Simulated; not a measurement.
# Cr2Ce2S4O2, PBE: a self-consistent calculation at fixed positions

Program: an electronic-structure code (development build), plane waves with its own PAW datasets. The cell is strained, with displaced atoms. It was generated, and needn't be a real material.

## Input

Lengths are in Å, energies in eV and positions fractional. Keys for the starting density, mixing and convergence are left out.

```yaml
crystal:
  lattice:
    - [0.015309, -0.045169, 3.800184]
    - [0.003733, -8.008726, 0.097027]
    - [5.673167, -0.018369, 1.9239]
  atoms:
    - { symbol: Cr, position: [0.477541, 0.494435, 0.01349] }
    - { symbol: Cr, position: [0.990895, 0.986164, 0.983157] }
    - { symbol: Ce, position: [0.257265, 0.770369, 0.486249] }
    - { symbol: Ce, position: [0.712461, 0.203482, 0.577321] }
    - { symbol: S, position: [0.499299, 0.827493, 0.888351] }
    - { symbol: S, position: [0.511863, 0.191602, 0.128718] }
    - { symbol: O, position: [0.875624, 0.937125, 0.322412] }
    - { symbol: O, position: [0.154902, 0.054012, 0.706079] }
    - { symbol: S, position: [0.856568, 0.547446, 0.265554] }
    - { symbol: S, position: [0.102185, 0.466338, 0.749227] }
kpoints:
  mp_grid: { grid: [5, 3, 3], shift: [0.5, 0.5, 0.5] }
magnetization:
  spin_polarized: false
scf:
  occupations: { method: fermi_dirac }
  lower_state_search: "off"
hamiltonian:
  pseudopotentials: { kind: paw }
  xc: pbe
basis:
  ecutwfc: 420
```

## Result

- Free energy: -24660.1210 eV per cell, -2466.0121 eV per atom (its zero depends on the PAW datasets)
- Energy extrapolated to zero smearing: -24659.7947 eV per cell
- Valence electrons: 88
- k-points at the start of the run: 23
- Spin: not polarised

Electrons near each atom are the smooth valence density's integral over a sphere (radii in Å: Cr 1.40, Ce 1.40, S 1.32, O 0.95). The spheres may overlap, only waves up to 11 Å⁻¹ are summed, and the values aren't ionic charges.

| Atom | Electrons |
|---|---|
| Cr 1 | 13.30 |
| Cr 2 | 14.52 |
| Ce 3 | 9.29 |
| Ce 4 | 9.28 |
| S 5 | 5.47 |
| S 6 | 5.34 |
| O 7 | 5.64 |
| O 8 | 5.83 |
| S 9 | 5.40 |
| S 10 | 5.41 |

Long-wave Fourier components of the smooth valence density, as its integral over the cell times exp(-iG·r), in electrons:

| h k l | d, Å | Re | Im |
|---|---|---|---|
| 0 1 0 | 8.007 | 8.99 | 1.53 |
| 0 0 1 | 5.665 | 10.4 | 3.55 |
| 0 1 -1 | 4.626 | -7.85 | -4.53 |
| 0 1 1 | 4.624 | 0.79 | 2.62 |
| 0 2 0 | 4.003 | 18.8 | 1.14 |
| 1 0 1 | 3.611 | 2.64 | 1.16 |
| 1 0 0 | 3.593 | 2.73 | -0.71 |
| 1 1 1 | 3.320 | 15.5 | 2.01 |
| 1 1 0 | 3.307 | 24.8 | 4.55 |
| 0 2 -1 | 3.270 | 21.6 | 3.76 |
| 0 2 1 | 3.269 | 23.7 | 3.55 |
| 1 -1 1 | 3.264 | 19.9 | -1.72 |
| 1 -1 0 | 3.251 | 11.6 | -1.01 |
| 0 0 2 | 2.833 | 13.3 | -0.74 |

This state isn't known to be the ground state.
